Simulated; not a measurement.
# Ga2PdCl3, r2SCAN0: a self-consistent calculation at fixed positions

Program: an electronic-structure code (development build), plane waves with its own PAW datasets. The cell is a known structure type with other elements put in, at an estimated volume. It was generated, and needn't be a real material.

## Input

Lengths are in Å, energies in eV and positions fractional. Keys for the starting density, mixing and convergence are left out.

```yaml
crystal:
  lattice:
    - [0.0, 0.0, 3.96178]
    - [0.0, -4.213561, 0.0]
    - [6.885764, 2.10678, -1.98089]
  atoms:
    - { symbol: Ga, position: [0.3539, 0.3539, 0.7078] }
    - { symbol: Ga, position: [0.6461, 0.6461, 0.2922] }
    - { symbol: Pd, position: [0.0, 0.0, 0.0] }
    - { symbol: Cl, position: [0.0, 0.5, 0.0] }
    - { symbol: Cl, position: [0.1519, 0.1519, 0.3038] }
    - { symbol: Cl, position: [0.8481, 0.8481, 0.6962] }
kpoints:
  mp_grid: { grid: [3, 3, 2], shift: [0, 0, 0] }
magnetization:
  spin_polarized: false
scf:
  occupations: { method: fermi_dirac }
hamiltonian:
  pseudopotentials: { kind: paw }
  xc: r2scan0
total_charge: -1
basis:
  ecutwfc: 500
```

## Result

The hybrid ran on the mesh above. Its free energy and density were then corrected to a 5×5×3 mesh, by adding the change that an r2SCAN run showed between the two meshes.

- Free energy: -17801.8969 eV per cell, -2966.9828 eV per atom (its zero depends on the PAW datasets)
- Valence electrons: 66
- k-points at the start of the run: 10
- Spin: not polarised

Electrons near each atom are the smooth valence density's integral over a sphere (radii in Å: Ga 1.40, Pd 1.40, Cl 1.28). The spheres may overlap, only waves up to 11 Å⁻¹ are summed, and the values aren't ionic charges.

| Atom | Electrons |
|---|---|
| Ga 1 | 11.73 |
| Ga 2 | 11.73 |
| Pd 3 | 18.57 |
| Cl 4 | 6.87 |
| Cl 5 | 6.58 |
| Cl 6 | 6.58 |

Long-wave Fourier components of the smooth valence density, as its integral over the cell times exp(-iG·r), in electrons:

| h k l | d, Å | Re | Im |
|---|---|---|---|
| 0 0 1 | 6.886 | 12.3 | 0.00 |
| 0 1 0 | 4.029 | 2.20 | 0.00 |
| 0 1 -1 | 4.029 | 2.20 | 0.00 |
| 1 0 0 | 3.807 | 11.2 | 0.00 |
| 1 0 -1 | 3.807 | 11.2 | 0.00 |
| 0 0 2 | 3.443 | -6.08 | 0.00 |
| 0 1 1 | 3.104 | 18.3 | 0.00 |
| 0 1 -2 | 3.104 | 18.3 | 0.00 |
| 1 0 1 | 2.999 | 25.2 | 0.00 |
| 1 0 -2 | 2.999 | 25.2 | 0.00 |
| 1 1 -1 | 2.886 | 32.5 | 0.00 |
| 1 -1 0 | 2.886 | 32.5 | 0.00 |
| 1 1 -2 | 2.662 | 1.24 | 0.00 |
| 1 -1 1 | 2.662 | 1.25 | 0.00 |

This state isn't known to be the ground state.
